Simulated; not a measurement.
# GdPd2PS4, r2SCAN: a self-consistent calculation at fixed positions

Program: an electronic-structure code (development build), plane waves with its own PAW datasets. The cell is a known structure type with other elements put in, at an estimated volume. It was generated, and needn't be a real material.

## Input

Lengths are in Å, energies in eV and positions fractional. Keys for the starting density, mixing and convergence are left out.

```yaml
crystal:
  lattice:
    - [-3.23177138, 3.23177138, 3.97185337]
    - [3.23177138, -3.23177138, 3.97185337]
    - [3.23177138, 3.23177138, -3.97185337]
  atoms:
    - { symbol: Gd, position: [0.5, 0.5, 0.0] }
    - { symbol: Pd, position: [0.75, 0.25, 0.5] }
    - { symbol: Pd, position: [0.25, 0.75, 0.5] }
    - { symbol: P, position: [0.0, 0.0, 0.0] }
    - { symbol: S, position: [0.32111, 0.32111, 0.36262] }
    - { symbol: S, position: [0.67889, 0.04151, 0.0] }
    - { symbol: S, position: [0.95849, 0.95849, 0.63738] }
    - { symbol: S, position: [0.04151, 0.67889, 0.0] }
kpoints:
  mp_grid: { grid: [4, 4, 4], shift: [0.5, 0.5, 0.5] }
magnetization:
  spin_polarized: false
scf:
  occupations: { method: fermi_dirac }
  lower_state_search: standard
hamiltonian:
  pseudopotentials: { kind: paw }
  xc: r2scan
basis:
  ecutwfc: 500
```

## Result

- Free energy: -27697.7478 eV per cell, -3462.2185 eV per atom (its zero depends on the PAW datasets)
- Energy extrapolated to zero smearing: -27697.6543 eV per cell
- Valence electrons: 83
- k-points at the start of the run: 32 (the crystal's symmetry wasn't imposed)
- Spin: not polarised

Electrons near each atom are the smooth valence density's integral over a sphere (radii in Å: Gd 1.40, Pd 1.40, P 1.39, S 1.32). The spheres may overlap, only waves up to 11 Å⁻¹ are summed, and the values aren't ionic charges.

| Atom | Electrons |
|---|---|
| Gd 1 | 15.67 |
| Pd 2 | 17.24 |
| Pd 3 | 17.24 |
| P 4 | 5.94 |
| S 5 | 5.59 |
| S 6 | 5.59 |
| S 7 | 5.59 |
| S 8 | 5.59 |

Long-wave Fourier components of the smooth valence density, as its integral over the cell times exp(-iG·r), in electrons:

| h k l | d, Å | Re | Im |
|---|---|---|---|
| 0 1 0 | 5.014 | -6.12 | 0.00 |
| 0 1 -1 | 5.014 | -6.12 | 0.00 |
| 1 0 0 | 5.014 | -6.12 | 0.00 |
| 1 0 -1 | 5.014 | -6.12 | 0.00 |
| 0 0 1 | 4.570 | -10.0 | 0.00 |
| 1 -1 0 | 4.570 | -10.0 | 0.00 |
| 1 1 -1 | 3.972 | -15.1 | 0.00 |
| 1 -1 1 | 3.232 | 30.3 | 0.00 |
| 1 -1 -1 | 3.232 | 30.3 | 0.00 |
| 0 2 -1 | 2.998 | 35.2 | -8.41 |
| 1 1 0 | 2.998 | 35.2 | 8.41 |
| 1 1 -2 | 2.998 | 35.2 | 8.41 |
| 2 0 -1 | 2.998 | 35.2 | -8.41 |
| 0 1 1 | 2.716 | -9.92 | 4.69 |

This state isn't known to be the ground state.
